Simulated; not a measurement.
# Os8Gd4, a composed functional: a self-consistent calculation at fixed positions

Program: an electronic-structure code (development build), plane waves with its own PAW datasets. The cell is a slab in vacuum. It was generated, and needn't be a real material.

## Input

Lengths are in Å, energies in eV and positions fractional. Keys for the starting density, mixing and convergence are left out.

```yaml
crystal:
  lattice:
    - [10.406149, 0.0, 0.0]
    - [-1.335778, -5.177776, 0.0]
    - [0.0, 0.0, 15.865731]
  atoms:
    - { symbol: Os, position: [0.860429, 0.27925, 0.174843] }
    - { symbol: Os, position: [0.478687, 0.052755, 0.044844] }
    - { symbol: Os, position: [0.208466, 0.604467, 0.028243] }
    - { symbol: Os, position: [0.581715, 0.12445, 0.199926] }
    - { symbol: Os, position: [0.222082, 0.172513, 0.014479] }
    - { symbol: Os, position: [0.693746, 0.406911, 0.079905] }
    - { symbol: Os, position: [0.122988, 0.357141, 0.155367] }
    - { symbol: Os, position: [0.687592, 0.918915, 0.069444] }
    - { symbol: Gd, position: [0.980765, 0.822166, 0.09743] }
    - { symbol: Gd, position: [0.4408, 0.585462, 0.148052] }
    - { symbol: Gd, position: [0.282251, 0.977146, 0.198808] }
    - { symbol: Gd, position: [0.738022, 0.674691, 0.244907] }
kpoints:
  mp_grid: { grid: [2, 4, 1], shift: [0.5, 0.0, 0.0] }
magnetization:
  spin_polarized: false
scf:
  occupations: { method: fermi_dirac }
  lower_state_search: standard
hamiltonian:
  pseudopotentials: { kind: paw }
  xc: { exchange: r2scan, correlation: pbe }
basis:
  ecutwfc: 500
```

## Result

- Free energy: -128495.0947 eV per cell, -10707.9246 eV per atom (its zero depends on the PAW datasets)
- Energy extrapolated to zero smearing: -128494.6525 eV per cell
- Valence electrons: 200
- k-points at the start of the run: 4
- Spin: not polarised

Electrons near each atom are the smooth valence density's integral over a sphere (radii in Å: Os 1.40, Gd 1.40). The spheres may overlap, only waves up to 11 Å⁻¹ are summed, and the values aren't ionic charges.

| Atom | Electrons |
|---|---|
| Os 1 | 14.72 |
| Os 2 | 14.72 |
| Os 3 | 14.83 |
| Os 4 | 14.83 |
| Os 5 | 14.71 |
| Os 6 | 14.92 |
| Os 7 | 14.77 |
| Os 8 | 14.81 |
| Gd 9 | 15.83 |
| Gd 10 | 15.92 |
| Gd 11 | 15.89 |
| Gd 12 | 15.87 |

Long-wave Fourier components of the smooth valence density, as its integral over the cell times exp(-iG·r), in electrons:

| h k l | d, Å | Re | Im |
|---|---|---|---|
| 0 0 1 | 15.866 | 126 | -123 |
| 1 0 0 | 10.076 | -15.9 | 1.33 |
| 1 0 1 | 8.506 | 5.96 | -0.39 |
| 1 0 -1 | 8.506 | -22.1 | -21.2 |
| 0 0 2 | 7.933 | 3.32 | -115 |
| 1 0 2 | 6.233 | 6.54 | -15.9 |
| 1 0 -2 | 6.233 | -2.68 | -27.5 |
| 0 0 3 | 5.289 | -31.3 | -35.3 |
| 0 1 0 | 5.178 | 8.81 | -5.84 |
| 1 -1 0 | 5.159 | -8.75 | -5.40 |
| 2 0 0 | 5.038 | -27.7 | -19.7 |
| 0 1 1 | 4.922 | 5.44 | -8.55 |
| 0 1 -1 | 4.922 | 9.73 | -4.01 |
| 1 -1 1 | 4.906 | -11.9 | 5.86 |

This state isn't known to be the ground state.
